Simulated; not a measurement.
# Hg2Nd2Cs2Se6, PBE: a self-consistent calculation at fixed positions

Program: an electronic-structure code (development build), plane waves with its own PAW datasets. The cell is a slab in vacuum. It was generated, and needn't be a real material.

## Input

Lengths are in Å, energies in eV and positions fractional. Keys for the starting density, mixing and convergence are left out.

```yaml
crystal:
  lattice:
    - [11.341378, 0.0, 0.0]
    - [-0.14938, -8.188303, 0.0]
    - [0.0, 0.0, 14.398252]
  atoms:
    - { symbol: Hg, position: [0.740957, 0.967709, 0.213061] }
    - { symbol: Hg, position: [0.242639, 0.820186, 0.17959] }
    - { symbol: Nd, position: [0.989983, 0.96598, 0.053224] }
    - { symbol: Nd, position: [0.488738, 0.987821, 0.067133] }
    - { symbol: Cs, position: [0.743547, 0.457122, 0.132099] }
    - { symbol: Cs, position: [0.25011, 0.378201, 0.258506] }
    - { symbol: Se, position: [0.95014, 0.140978, 0.232476] }
    - { symbol: Se, position: [0.44096, 0.659259, 0.16212] }
    - { symbol: Se, position: [0.05348, 0.668277, 0.157703] }
    - { symbol: Se, position: [0.544193, 0.113719, 0.224911] }
    - { symbol: Se, position: [0.767447, 0.847558, 0.042962] }
    - { symbol: Se, position: [0.260217, 0.068043, 0.063562] }
kpoints:
  mp_grid: { grid: [2, 3, 1], shift: [0.0, 0.0, 0.0] }
magnetization:
  spin_polarized: false
scf:
  occupations: { method: fermi_dirac }
  lower_state_search: "off"
hamiltonian:
  pseudopotentials: { kind: paw }
  xc: pbe
basis:
  ecutwfc: 420
```

## Result

- Free energy: -86450.9311 eV per cell, -7204.2443 eV per atom (its zero depends on the PAW datasets)
- Energy extrapolated to zero smearing: -86450.2327 eV per cell
- Valence electrons: 182
- k-points at the start of the run: 4
- Spin: not polarised

Electrons near each atom are the smooth valence density's integral over a sphere (radii in Å: Hg 1.40, Nd 1.40, Cs 1.40, Se 1.40). The spheres may overlap, only waves up to 11 Å⁻¹ are summed, and the values aren't ionic charges.

| Atom | Electrons |
|---|---|
| Hg 1 | 18.55 |
| Hg 2 | 18.63 |
| Nd 3 | 11.51 |
| Nd 4 | 11.62 |
| Cs 5 | 6.68 |
| Cs 6 | 6.68 |
| Se 7 | 14.87 |
| Se 8 | 14.92 |
| Se 9 | 14.99 |
| Se 10 | 15.08 |
| Se 11 | 15.05 |
| Se 12 | 15.07 |

Long-wave Fourier components of the smooth valence density, as its integral over the cell times exp(-iG·r), in electrons:

| h k l | d, Å | Re | Im |
|---|---|---|---|
| 0 0 1 | 14.398 | 93.7 | -130 |
| 1 0 0 | 11.339 | 0.23 | -1.92 |
| 1 0 1 | 8.909 | -2.07 | -0.84 |
| 1 0 -1 | 8.909 | 3.52 | -3.82 |
| 0 1 0 | 8.188 | 65.6 | 27.6 |
| 0 0 2 | 7.199 | -36.8 | -98.5 |
| 0 1 1 | 7.118 | 54.3 | -10.8 |
| 0 1 -1 | 7.118 | 25.1 | 65.2 |
| 1 -1 0 | 6.697 | -8.14 | 11.7 |
| 1 1 0 | 6.582 | 4.61 | 17.2 |
| 1 0 2 | 6.078 | -5.74 | 1.94 |
| 1 0 -2 | 6.078 | 11.4 | -2.39 |
| 1 -1 1 | 6.072 | 21.2 | 9.66 |
| 1 -1 -1 | 6.072 | -13.0 | -26.6 |

This state isn't known to be the ground state.
